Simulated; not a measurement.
# Sn3Ta, PBE: a self-consistent calculation at fixed positions

Program: an electronic-structure code (development build), plane waves with its own PAW datasets. The cell is a known structure type with other elements put in, then strained and with its atoms displaced. It was generated, and needn't be a real material.

## Input

Lengths are in Å, energies in eV and positions fractional. Keys for the starting density, mixing and convergence are left out.

```yaml
crystal:
  lattice:
    - [0.016164, 4.246019, -0.000957]
    - [4.182155, 0.016164, -0.004653]
    - [2.104647, 2.13222, -4.990838]
  atoms:
    - { symbol: Sn, position: [0.545058, 0.465097, 0.97822] }
    - { symbol: Ta, position: [0.011907, 0.012979, 0.022967] }
    - { symbol: Sn, position: [0.622631, 0.254438, 0.547093] }
    - { symbol: Sn, position: [0.305783, 0.78995, 0.463334] }
kpoints:
  mp_grid: { grid: [5, 5, 4], shift: [0.0, 0.0, 0.5] }
magnetization:
  spin_polarized: false
scf:
  occupations: { method: fermi_dirac }
  lower_state_search: "off"
hamiltonian:
  pseudopotentials: { kind: paw }
  xc: pbe
basis:
  ecutwfc: 420
```

## Result

- Free energy: -28001.7493 eV per cell, -7000.4373 eV per atom (its zero depends on the PAW datasets)
- Energy extrapolated to zero smearing: -28001.6987 eV per cell
- Valence electrons: 55
- k-points at the start of the run: 50
- Spin: not polarised

Electrons near each atom are the smooth valence density's integral over a sphere (radii in Å: Sn 1.40, Ta 1.40). The spheres may overlap, only waves up to 11 Å⁻¹ are summed, and the values aren't ionic charges.

| Atom | Electrons |
|---|---|
| Sn 1 | 12.44 |
| Ta 2 | 11.04 |
| Sn 3 | 12.50 |
| Sn 4 | 12.46 |

Long-wave Fourier components of the smooth valence density, as its integral over the cell times exp(-iG·r), in electrons:

| h k l | d, Å | Re | Im |
|---|---|---|---|
| 0 0 1 | 4.988 | -0.70 | 0.79 |
| 1 0 1 | 3.907 | 4.39 | 0.74 |
| 1 0 0 | 3.906 | -11.5 | -0.28 |
| 0 1 1 | 3.860 | 1.87 | -5.86 |
| 0 1 0 | 3.854 | 0.92 | -3.18 |
| 1 1 1 | 2.991 | -0.56 | -2.14 |
| 1 -1 0 | 2.968 | -0.06 | -8.96 |
| 1 0 2 | 2.619 | -2.85 | -1.93 |
| 1 0 -1 | 2.617 | 9.06 | 6.04 |
| 0 1 2 | 2.606 | -6.94 | -4.23 |
| 0 1 -1 | 2.600 | -6.96 | 0.24 |
| 1 1 2 | 2.567 | 25.5 | -0.56 |
| 1 1 0 | 2.563 | 22.9 | -0.38 |
| 1 -1 -1 | 2.552 | 20.3 | 0.66 |

This state isn't known to be the ground state.
